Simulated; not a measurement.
# PaO2, PBE: a self-consistent calculation at fixed positions

Program: an electronic-structure code (development build), plane waves with its own PAW datasets. The cell is strained, with displaced atoms. It was generated, and needn't be a real material.

## Input

Lengths are in Å, energies in eV and positions fractional. Keys for the starting density, mixing and convergence are left out.

```yaml
crystal:
  lattice:
    - [0.041956, 2.716674, 2.719528]
    - [2.743811, 0.03485, 2.726634]
    - [2.764072, 2.74404, 0.014589]
  atoms:
    - { symbol: Pa, position: [0.036527, 0.988873, 0.966741] }
    - { symbol: O, position: [0.318768, 0.265605, 0.180029] }
    - { symbol: O, position: [0.790131, 0.786087, 0.724736] }
kpoints:
  mp_grid: { grid: [6, 6, 6], shift: [0.0, 0.0, 0.0] }
magnetization:
  spin_polarized: false
scf:
  occupations: { method: fermi_dirac }
  lower_state_search: "off"
hamiltonian:
  pseudopotentials: { kind: paw }
  xc: pbe
basis:
  ecutwfc: 420
```

## Result

- Free energy: -14788.2452 eV per cell, -4929.4151 eV per atom (its zero depends on the PAW datasets)
- Energy extrapolated to zero smearing: -14788.1953 eV per cell
- Valence electrons: 25
- k-points at the start of the run: 112
- Spin: not polarised

Electrons near each atom are the smooth valence density's integral over a sphere (radii in Å: Pa 1.40, O 0.95). The spheres may overlap, only waves up to 11 Å⁻¹ are summed, and the values aren't ionic charges.

| Atom | Electrons |
|---|---|
| Pa 1 | 9.89 |
| O 2 | 5.77 |
| O 3 | 5.77 |

Long-wave Fourier components of the smooth valence density, as the integral over the cell of the density times exp(-iG·r), in electrons:

| h k l | d, Å | Re | Im |
|---|---|---|---|
| 1 1 1 | 3.176 | 4.19 | 0.49 |
| 0 0 1 | 3.154 | 6.32 | 1.46 |
| 0 1 0 | 3.123 | 5.68 | 0.27 |
| 1 0 0 | 3.112 | 4.16 | -0.87 |
| 0 1 1 | 2.732 | -4.36 | -0.02 |
| 1 1 0 | 2.716 | -3.46 | 3.45 |
| 1 0 1 | 2.712 | -4.45 | 0.28 |
| 1 1 2 | 1.947 | 7.15 | 0.91 |
| 1 2 1 | 1.934 | 6.81 | -1.90 |
| 2 1 1 | 1.922 | 6.33 | -3.27 |
| 1 0 -1 | 1.919 | 5.78 | -3.97 |
| 0 1 -1 | 1.917 | 6.54 | -2.76 |
| 1 -1 0 | 1.903 | 6.84 | -1.41 |
| 1 2 2 | 1.660 | 2.03 | 0.10 |

This state isn't known to be the ground state.
